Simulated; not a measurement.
# Se2O8La4, a composed functional: a self-consistent calculation at fixed positions

Program: an electronic-structure code (development build), plane waves with its own PAW datasets. The cell is a known structure type with other elements put in, at an estimated volume. It was generated, and needn't be a real material.

## Input

Lengths are in Å, energies in eV and positions fractional. Keys for the starting density, mixing and convergence are left out.

```yaml
crystal:
  lattice:
    - [-3.295575, 0.0, 5.491544]
    - [3.295575, 0.0, 5.491544]
    - [3.295575, 6.802966, 0.0]
  atoms:
    - { symbol: Se, position: [0.125, 0.125, 0.25] }
    - { symbol: Se, position: [0.875, 0.875, 0.75] }
    - { symbol: O, position: [0.3036, 0.1386, 0.1018] }
    - { symbol: O, position: [0.1386, 0.3036, 0.3982] }
    - { symbol: O, position: [0.2596, 0.7982, 0.3982] }
    - { symbol: O, position: [0.7982, 0.2596, 0.1018] }
    - { symbol: O, position: [0.6964, 0.8614, 0.8982] }
    - { symbol: O, position: [0.8614, 0.6964, 0.6018] }
    - { symbol: O, position: [0.7404, 0.2018, 0.6018] }
    - { symbol: O, position: [0.2018, 0.7404, 0.8982] }
    - { symbol: La, position: [0.441, 0.441, 0.25] }
    - { symbol: La, position: [0.809, 0.809, 0.25] }
    - { symbol: La, position: [0.559, 0.559, 0.75] }
    - { symbol: La, position: [0.191, 0.191, 0.75] }
kpoints:
  mp_grid: { grid: [4, 4, 3], shift: [0.0, 0.0, 0.0] }
magnetization:
  spin_polarized: false
scf:
  occupations: { method: fermi_dirac }
  lower_state_search: "off"
hamiltonian:
  pseudopotentials: { kind: paw }
  xc: { exchange: r2scan, correlation: pbe }
basis:
  ecutwfc: 500
```

## Result

- Free energy: -40559.8976 eV per cell, -2897.1355 eV per atom (its zero depends on the PAW datasets)
- Energy extrapolated to zero smearing: -40559.7314 eV per cell
- Valence electrons: 124
- k-points at the start of the run: 17
- Spin: not polarised

Electrons near each atom are the smooth valence density's integral over a sphere (radii in Å: Se 1.40, O 0.95, La 1.40). The spheres may overlap, only waves up to 11 Å⁻¹ are summed, and the values aren't ionic charges.

| Atom | Electrons |
|---|---|
| Se 1 | 16.64 |
| Se 2 | 16.64 |
| O 3 | 5.76 |
| O 4 | 5.76 |
| O 5 | 5.76 |
| O 6 | 5.76 |
| O 7 | 5.76 |
| O 8 | 5.76 |
| O 9 | 5.76 |
| O 10 | 5.76 |
| La 11 | 8.20 |
| La 12 | 8.20 |
| La 13 | 8.20 |
| La 14 | 8.20 |

Long-wave Fourier components of the smooth valence density, as its integral over the cell times exp(-iG·r), in electrons:

| h k l | d, Å | Re | Im |
|---|---|---|---|
| 0 1 0 | 5.219 | 16.7 | 0.00 |
| 0 1 1 | 5.219 | -16.7 | 0.00 |
| 1 0 0 | 5.219 | 16.7 | 0.00 |
| 1 0 -1 | 5.219 | 16.7 | 0.00 |
| 1 1 -1 | 4.273 | 17.2 | 0.00 |
| 1 1 1 | 4.273 | -17.2 | 0.00 |
| 0 1 -1 | 3.537 | 25.7 | 0.00 |
| 0 1 2 | 3.537 | -25.7 | 0.00 |
| 1 0 1 | 3.537 | -25.7 | 0.00 |
| 1 0 -2 | 3.537 | -25.7 | 0.00 |
| 0 0 2 | 3.401 | -31.0 | 0.00 |
| 1 2 0 | 3.115 | -33.2 | 0.00 |
| 2 1 0 | 3.115 | -33.2 | 0.00 |
| 2 1 -1 | 3.115 | 33.2 | 0.00 |

This state isn't known to be the ground state.
